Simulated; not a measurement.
# Au4In6Cs, PBE: a self-consistent calculation at fixed positions

Program: an electronic-structure code (development build), plane waves with its own PAW datasets. The cell is a known structure type with other elements put in, then strained and with its atoms displaced. It was generated, and needn't be a real material.

## Input

Lengths are in Å, energies in eV and positions fractional. Keys for the starting density, mixing and convergence are left out.

```yaml
crystal:
  lattice:
    - [8.060235, 0.014196, -0.066967]
    - [-4.017823, 6.909613, 0.040074]
    - [-0.037183, 0.004226, 4.455052]
  atoms:
    - { symbol: Au, position: [0.337692, 0.663332, 0.010095] }
    - { symbol: Au, position: [0.790752, 0.20942, 0.497426] }
    - { symbol: Au, position: [0.41097, 0.212365, 0.494112] }
    - { symbol: Au, position: [0.785092, 0.579969, 0.499537] }
    - { symbol: In, position: [0.197555, 0.810702, 0.492239] }
    - { symbol: In, position: [0.608596, 0.802566, 0.505532] }
    - { symbol: In, position: [0.191395, 0.383281, 0.49339] }
    - { symbol: In, position: [0.532325, 0.458055, 0.010989] }
    - { symbol: In, position: [0.924463, 0.466783, 0.01228] }
    - { symbol: In, position: [0.52519, 0.064539, 0.996447] }
    - { symbol: Cs, position: [0.002487, 0.997726, 0.006481] }
kpoints:
  mp_grid: { grid: [3, 3, 4], shift: [0.0, 0.0, 0.0] }
magnetization:
  spin_polarized: false
scf:
  occupations: { method: fermi_dirac }
  lower_state_search: "off"
hamiltonian:
  pseudopotentials: { kind: paw }
  xc: pbe
basis:
  ecutwfc: 420
```

## Result

- Free energy: -91857.2566 eV per cell, -8350.6597 eV per atom (its zero depends on the PAW datasets)
- Energy extrapolated to zero smearing: -91857.1950 eV per cell
- Valence electrons: 163
- k-points at the start of the run: 19
- Spin: not polarised

Electrons near each atom are the smooth valence density's integral over a sphere (radii in Å: Au 1.40, In 1.40, Cs 1.40). The spheres may overlap, only waves up to 11 Å⁻¹ are summed, and the values aren't ionic charges.

| Atom | Electrons |
|---|---|
| Au 1 | 17.94 |
| Au 2 | 17.90 |
| Au 3 | 17.95 |
| Au 4 | 17.93 |
| In 5 | 11.47 |
| In 6 | 11.49 |
| In 7 | 11.49 |
| In 8 | 11.55 |
| In 9 | 11.50 |
| In 10 | 11.51 |
| Cs 11 | 6.76 |

Long-wave Fourier components of the smooth valence density, as its integral over the cell times exp(-iG·r), in electrons:

| h k l | d, Å | Re | Im |
|---|---|---|---|
| 1 0 0 | 6.974 | -21.8 | 4.60 |
| 1 -1 0 | 6.953 | -18.1 | -6.34 |
| 0 1 0 | 6.917 | -20.8 | -6.36 |
| 0 0 1 | 4.455 | -25.0 | -3.78 |
| 2 -1 0 | 4.030 | 0.60 | -1.34 |
| 1 1 0 | 4.008 | 0.88 | -2.38 |
| 1 -2 0 | 3.996 | 0.86 | 0.79 |
| 1 0 -1 | 3.777 | -5.28 | -12.9 |
| 1 -1 -1 | 3.777 | -6.75 | 11.9 |
| 0 1 1 | 3.748 | -6.49 | 15.3 |
| 0 1 -1 | 3.742 | -5.88 | 11.7 |
| 1 0 1 | 3.732 | -7.89 | -12.9 |
| 1 -1 1 | 3.725 | -7.30 | 12.7 |
| 2 0 0 | 3.487 | -10.2 | 17.3 |

This state isn't known to be the ground state.
